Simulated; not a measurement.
# KTe2Y, RPBE: a self-consistent calculation at fixed positions

Program: an electronic-structure code (development build), plane waves with its own PAW datasets. The cell is a known structure type with other elements put in, then strained and with its atoms displaced. It was generated, and needn't be a real material.

## Input

Lengths are in Å, energies in eV and positions fractional. Keys for the starting density, mixing and convergence are left out.

```yaml
crystal:
  lattice:
    - [2.266475, 3.890899, -0.003344]
    - [-2.262696, 3.888718, 0.020285]
    - [-2.305161, 1.312565, 7.782142]
  atoms:
    - { symbol: K, position: [0.475928, 0.031368, 0.484326] }
    - { symbol: Te, position: [0.301016, 0.456527, 0.793668] }
    - { symbol: Te, position: [0.741409, 0.540272, 0.211742] }
    - { symbol: "Y", position: [0.044686, 0.983466, 0.003735] }
kpoints:
  mp_grid: { grid: [5, 5, 3], shift: [0.0, 0.5, 0.5] }
magnetization:
  spin_polarized: false
scf:
  occupations: { method: methfessel_paxton, width: 0.0141 }
  lower_state_search: "off"
hamiltonian:
  pseudopotentials: { kind: paw }
  xc: rpbe
basis:
  ecutwfc: 420
```

## Result

- Free energy: -19380.6337 eV per cell, -4845.1584 eV per atom (its zero depends on the PAW datasets)
- Energy extrapolated to zero smearing: -19380.6337 eV per cell
- Valence electrons: 52
- k-points at the start of the run: 38
- Spin: not polarised

Electrons near each atom are the smooth valence density's integral over a sphere (radii in Å: K 1.40, Te 1.40, Y 1.40). The spheres may overlap, only waves up to 11 Å⁻¹ are summed, and the values aren't ionic charges.

| Atom | Electrons |
|---|---|
| K 1 | 7.86 |
| Te 2 | 14.25 |
| Te 3 | 14.28 |
| Y 4 | 8.78 |

Long-wave Fourier components of the smooth valence density, as its integral over the cell times exp(-iG·r), in electrons:

| h k l | d, Å | Re | Im |
|---|---|---|---|
| 0 0 1 | 7.767 | 9.02 | -1.12 |
| 0 0 2 | 3.884 | -7.32 | 1.57 |
| 0 1 1 | 3.865 | 0.66 | 1.15 |
| 1 0 0 | 3.857 | -3.91 | -2.18 |
| 1 1 0 | 3.834 | -1.32 | -0.68 |
| 1 0 -1 | 3.720 | -9.99 | 1.25 |
| 0 1 0 | 3.696 | -9.30 | -0.71 |
| 1 1 1 | 3.694 | -9.48 | 2.10 |
| 0 1 2 | 3.265 | 30.8 | -0.15 |
| 1 0 1 | 3.240 | 28.6 | -3.08 |
| 1 1 -1 | 3.228 | 29.8 | -3.64 |
| 1 0 -2 | 3.008 | -6.03 | -0.41 |
| 1 1 2 | 2.993 | -7.82 | -0.66 |
| 0 1 -1 | 2.980 | -9.00 | 1.87 |

This state isn't known to be the ground state.
